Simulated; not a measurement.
# Ca2In4P4Sc, a composed functional: a self-consistent calculation at fixed positions

Program: an electronic-structure code (development build), plane waves with its own PAW datasets. The cell is a crystal's, with a point defect. It was generated, and needn't be a real material.

## Input

Lengths are in Å, energies in eV and positions fractional. Keys for the starting density, mixing and convergence are left out.

```yaml
crystal:
  lattice:
    - [2.072079, 3.521694, 0.221674]
    - [-2.112996, 3.545317, 0.03391]
    - [0.812678, 0.638677, 18.160879]
  atoms:
    - { symbol: Ca, position: [0.011002, 0.029876, 0.507447] }
    - { symbol: Ca, position: [0.013198, 0.988791, 0.008369] }
    - { symbol: In, position: [0.686019, 0.636001, 0.335173] }
    - { symbol: In, position: [0.375489, 0.318554, 0.820507] }
    - { symbol: In, position: [0.69596, 0.656389, 0.161903] }
    - { symbol: In, position: [0.334409, 0.315107, 0.678922] }
    - { symbol: P, position: [0.302453, 0.347204, 0.380958] }
    - { symbol: P, position: [0.630119, 0.704257, 0.901853] }
    - { symbol: P, position: [0.31965, 0.316412, 0.093692] }
    - { symbol: P, position: [0.58365, 0.699326, 0.604491] }
    - { symbol: Sc, position: [0.037881, 0.016878, 0.24722] }
kpoints:
  mp_grid: { grid: [5, 5, 1], shift: [0.0, 0.5, 0.0] }
magnetization:
  spin_polarized: false
scf:
  occupations: { method: fermi_dirac }
  lower_state_search: "off"
hamiltonian:
  pseudopotentials: { kind: paw }
  xc: { exchange: pbe, correlation: none }
total_charge: 1
basis:
  ecutwfc: 420
```

## Result

- Free energy: -30776.2226 eV per cell, -2797.8384 eV per atom (its zero depends on the PAW datasets)
- Energy extrapolated to zero smearing: -30776.1466 eV per cell
- Valence electrons: 102
- k-points at the start of the run: 13
- Spin: not polarised

Electrons near each atom are the smooth valence density's integral over a sphere (radii in Å: Ca 1.40, In 1.40, P 1.39, Sc 1.40). The spheres may overlap, only waves up to 11 Å⁻¹ are summed, and the values aren't ionic charges.

| Atom | Electrons |
|---|---|
| Ca 1 | 8.36 |
| Ca 2 | 8.46 |
| In 3 | 11.77 |
| In 4 | 11.38 |
| In 5 | 11.70 |
| In 6 | 11.46 |
| P 7 | 4.55 |
| P 8 | 4.32 |
| P 9 | 4.53 |
| P 10 | 4.47 |
| Sc 11 | 9.60 |

Long-wave Fourier components of the smooth valence density, as its integral over the cell times exp(-iG·r), in electrons:

| h k l | d, Å | Re | Im |
|---|---|---|---|
| 0 0 1 | 18.071 | 0.97 | -9.80 |
| 0 0 2 | 9.035 | -13.6 | -2.21 |
| 0 0 3 | 6.024 | 1.69 | 3.25 |
| 0 0 4 | 4.518 | -3.66 | -4.19 |
| 0 1 0 | 3.617 | -1.85 | -3.00 |
| 0 0 5 | 3.614 | -0.38 | -1.34 |
| 1 0 1 | 3.576 | 19.3 | -11.3 |
| 0 1 -1 | 3.575 | -18.9 | 5.67 |
| 1 0 0 | 3.566 | -2.94 | -1.66 |
| 1 1 0 | 3.526 | -2.64 | -4.62 |
| 0 1 1 | 3.519 | 20.5 | -2.15 |
| 1 1 1 | 3.509 | -23.6 | -2.98 |
| 1 0 2 | 3.453 | 12.2 | -0.94 |
| 1 0 -1 | 3.425 | -19.6 | 12.9 |

This state isn't known to be the ground state.
